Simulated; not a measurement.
# Al3Li9, PBE: a self-consistent calculation at fixed positions

Program: an electronic-structure code (development build), plane waves with its own PAW datasets. The cell is disordered. It was generated, and needn't be a real material.

## Input

Lengths are in Å, energies in eV and positions fractional. Keys for the starting density, mixing and convergence are left out.

```yaml
crystal:
  lattice:
    - [7.04345, -0.769887, -0.669046]
    - [0.487695, 4.591991, 0.000713]
    - [-0.66691, 0.588562, 5.366567]
  atoms:
    - { symbol: Al, position: [0.020584, 0.703753, 0.799007] }
    - { symbol: Al, position: [0.686138, 0.10549, 0.716435] }
    - { symbol: Al, position: [0.605448, 0.613064, 0.660073] }
    - { symbol: Li, position: [0.107421, 0.174709, 0.953008] }
    - { symbol: Li, position: [0.29259, 0.521533, 0.222721] }
    - { symbol: Li, position: [0.826195, 0.416793, 0.045375] }
    - { symbol: Li, position: [0.952557, 0.286381, 0.501028] }
    - { symbol: Li, position: [0.381756, 0.93644, 0.839392] }
    - { symbol: Li, position: [0.28343, 0.45962, 0.67581] }
    - { symbol: Li, position: [0.613521, 0.721858, 0.219817] }
    - { symbol: Li, position: [0.376823, 0.003285, 0.381129] }
    - { symbol: Li, position: [0.946303, 0.873416, 0.235393] }
kpoints:
  mp_grid: { grid: [3, 4, 4], shift: [0.0, 0.0, 0.5] }
magnetization:
  spin_polarized: false
scf:
  occupations: { method: fermi_dirac }
  lower_state_search: "off"
hamiltonian:
  pseudopotentials: { kind: paw }
  xc: pbe
basis:
  ecutwfc: 420
```

## Result

- Free energy: -3451.8420 eV per cell, -287.6535 eV per atom (its zero depends on the PAW datasets)
- Energy extrapolated to zero smearing: -3451.7742 eV per cell
- Valence electrons: 36
- k-points at the start of the run: 24
- Spin: not polarised

Electrons near each atom are the smooth valence density's integral over a sphere (radii in Å: Al 1.40, Li 1.40). The spheres may overlap, only waves up to 11 Å⁻¹ are summed, and the values aren't ionic charges.

| Atom | Electrons |
|---|---|
| Al 1 | 2.08 |
| Al 2 | 2.25 |
| Al 3 | 2.36 |
| Li 4 | 3.05 |
| Li 5 | 2.78 |
| Li 6 | 3.07 |
| Li 7 | 2.87 |
| Li 8 | 2.94 |
| Li 9 | 2.97 |
| Li 10 | 2.78 |
| Li 11 | 2.86 |
| Li 12 | 2.74 |

Long-wave Fourier components of the smooth valence density, as its integral over the cell times exp(-iG·r), in electrons:

| h k l | d, Å | Re | Im |
|---|---|---|---|
| 1 0 0 | 6.932 | 0.82 | -1.58 |
| 0 0 1 | 5.274 | 0.97 | 0.50 |
| 1 0 -1 | 4.748 | 0.95 | 0.91 |
| 0 1 0 | 4.596 | -0.78 | 0.55 |
| 1 1 0 | 3.865 | -1.71 | -4.56 |
| 1 0 1 | 3.803 | 3.25 | 0.08 |
| 1 -1 0 | 3.798 | -0.05 | 3.36 |
| 0 1 1 | 3.644 | 2.82 | 0.52 |
| 2 0 0 | 3.466 | 0.03 | 4.12 |
| 1 -1 -1 | 3.432 | 0.83 | 0.69 |
| 0 1 -1 | 3.310 | -3.03 | 0.50 |
| 2 0 -1 | 3.255 | -2.86 | -0.91 |
| 1 1 -1 | 3.187 | 0.01 | -1.57 |
| 1 1 1 | 3.052 | 0.39 | -2.33 |

This state isn't known to be the ground state.
